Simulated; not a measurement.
# TeCe2O2, PBE: a self-consistent calculation at fixed positions

Program: an electronic-structure code (development build), plane waves with its own PAW datasets. The cell is strained, with displaced atoms. It was generated, and needn't be a real material.

## Input

Lengths are in Å, energies in eV and positions fractional. Keys for the starting density, mixing and convergence are left out.

```yaml
crystal:
  lattice:
    - [-0.004461, 4.080265, 0.001296]
    - [4.062871, -0.004461, -0.007795]
    - [2.04156, 2.035848, -6.540509]
  atoms:
    - { symbol: Te, position: [0.973906, 0.989327, 0.016859] }
    - { symbol: Ce, position: [0.344098, 0.362289, 0.311777] }
    - { symbol: Ce, position: [0.638521, 0.669505, 0.687008] }
    - { symbol: O, position: [0.261972, 0.76259, 0.516303] }
    - { symbol: O, position: [0.765554, 0.2349, 0.4919] }
kpoints:
  mp_grid: { grid: [5, 5, 3], shift: [0.5, 0.5, 0.0] }
magnetization:
  spin_polarized: false
scf:
  occupations: { method: fermi_dirac }
  lower_state_search: "off"
hamiltonian:
  pseudopotentials: { kind: paw }
  xc: pbe
basis:
  ecutwfc: 420
```

## Result

- Free energy: -21275.0414 eV per cell, -4255.0083 eV per atom (its zero depends on the PAW datasets)
- Energy extrapolated to zero smearing: -21274.7679 eV per cell
- Valence electrons: 52
- k-points at the start of the run: 38
- Spin: not polarised

Electrons near each atom are the smooth valence density's integral over a sphere (radii in Å: Te 1.40, Ce 1.40, O 0.95). The spheres may overlap, only waves up to 11 Å⁻¹ are summed, and the values aren't ionic charges.

| Atom | Electrons |
|---|---|
| Te 1 | 14.18 |
| Ce 2 | 9.35 |
| Ce 3 | 9.40 |
| O 4 | 5.70 |
| O 5 | 5.69 |

Long-wave Fourier components of the smooth valence density, as the integral over the cell of the density times exp(-iG·r), in electrons:

| h k l | d, Å | Re | Im |
|---|---|---|---|
| 0 0 1 | 6.537 | -4.59 | -1.24 |
| 1 0 0 | 3.896 | 3.59 | 1.45 |
| 1 0 1 | 3.894 | 5.52 | 0.21 |
| 0 1 1 | 3.884 | 2.73 | 0.28 |
| 0 1 0 | 3.876 | 4.94 | 1.53 |
| 0 0 2 | 3.269 | 11.9 | -2.70 |
| 1 0 -1 | 2.979 | 17.1 | 2.98 |
| 1 0 2 | 2.978 | 17.1 | 0.29 |
| 0 1 2 | 2.977 | 20.4 | -2.27 |
| 0 1 -1 | 2.966 | 17.9 | 0.69 |
| 1 -1 0 | 2.882 | 8.75 | 3.04 |
| 1 1 1 | 2.876 | 8.83 | 1.68 |
| 1 -1 -1 | 2.640 | 13.7 | 0.71 |
| 1 1 2 | 2.635 | 13.0 | -0.77 |

This state isn't known to be the ground state. Spin polarisation was switched off, and a magnetic state may lie much lower.
